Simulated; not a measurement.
# Eu4Ga4Sn4, r2SCAN: a self-consistent calculation at fixed positions

Program: an electronic-structure code (development build), plane waves with its own PAW datasets. The cell is disordered. It was generated, and needn't be a real material.

## Input

Lengths are in Å, energies in eV and positions fractional. Keys for the starting density, mixing and convergence are left out.

```yaml
crystal:
  lattice:
    - [8.164701, 0.201263, 0.611521]
    - [-0.727744, 6.489096, -0.925104]
    - [1.023347, 1.021811, 6.846358]
  atoms:
    - { symbol: Eu, position: [0.968304, 0.911052, 0.369879] }
    - { symbol: Eu, position: [0.610671, 0.545686, 0.323685] }
    - { symbol: Eu, position: [0.373057, 0.84666, 0.065595] }
    - { symbol: Eu, position: [0.922464, 0.717227, 0.874599] }
    - { symbol: Ga, position: [0.209514, 0.608935, 0.501113] }
    - { symbol: Ga, position: [0.616316, 0.894954, 0.656845] }
    - { symbol: Ga, position: [0.625477, 0.065248, 0.307036] }
    - { symbol: Ga, position: [0.199229, 0.286492, 0.133016] }
    - { symbol: Sn, position: [0.896974, 0.374047, 0.531114] }
    - { symbol: Sn, position: [0.410042, 0.44289, 0.78055] }
    - { symbol: Sn, position: [0.133766, 0.157476, 0.707402] }
    - { symbol: Sn, position: [0.661144, 0.245789, 0.934531] }
kpoints:
  mp_grid: { grid: [3, 3, 3], shift: [0.0, 0.5, 0.5] }
magnetization:
  spin_polarized: false
scf:
  occupations: { method: fermi_dirac }
  lower_state_search: standard
hamiltonian:
  pseudopotentials: { kind: paw }
  xc: r2scan
basis:
  ecutwfc: 500
```

## Result

- Free energy: -74407.7955 eV per cell, -6200.6496 eV per atom (its zero depends on the PAW datasets)
- Energy extrapolated to zero smearing: -74407.4561 eV per cell
- Valence electrons: 176
- k-points at the start of the run: 14
- Spin: not polarised

Electrons near each atom are the smooth valence density's integral over a sphere (radii in Å: Eu 1.40, Ga 1.40, Sn 1.40). The spheres may overlap, only waves up to 11 Å⁻¹ are summed, and the values aren't ionic charges.

| Atom | Electrons |
|---|---|
| Eu 1 | 14.75 |
| Eu 2 | 14.70 |
| Eu 3 | 14.70 |
| Eu 4 | 14.68 |
| Ga 5 | 11.84 |
| Ga 6 | 11.85 |
| Ga 7 | 11.89 |
| Ga 8 | 11.73 |
| Sn 9 | 12.24 |
| Sn 10 | 12.25 |
| Sn 11 | 12.17 |
| Sn 12 | 12.23 |

Long-wave Fourier components of the smooth valence density, as its integral over the cell times exp(-iG·r), in electrons:

| h k l | d, Å | Re | Im |
|---|---|---|---|
| 1 0 0 | 7.947 | -3.59 | 4.66 |
| 0 0 1 | 6.822 | -9.30 | 1.92 |
| 0 1 0 | 6.564 | -0.88 | 1.19 |
| 1 0 1 | 5.861 | -12.9 | -3.25 |
| 1 -1 0 | 5.319 | 4.87 | 6.88 |
| 1 1 0 | 4.837 | 0.99 | 8.74 |
| 0 1 1 | 4.759 | 9.99 | -12.6 |
| 0 1 -1 | 4.702 | 1.47 | 3.04 |
| 1 0 -1 | 4.686 | -18.6 | -16.3 |
| 1 -1 1 | 4.510 | -2.59 | -13.5 |
| 1 1 1 | 4.245 | -11.1 | -9.78 |
| 2 0 0 | 3.974 | 4.48 | -17.6 |
| 1 -1 -1 | 3.938 | 0.04 | -20.5 |
| 2 0 1 | 3.824 | -18.8 | 20.3 |

This state isn't known to be the ground state.
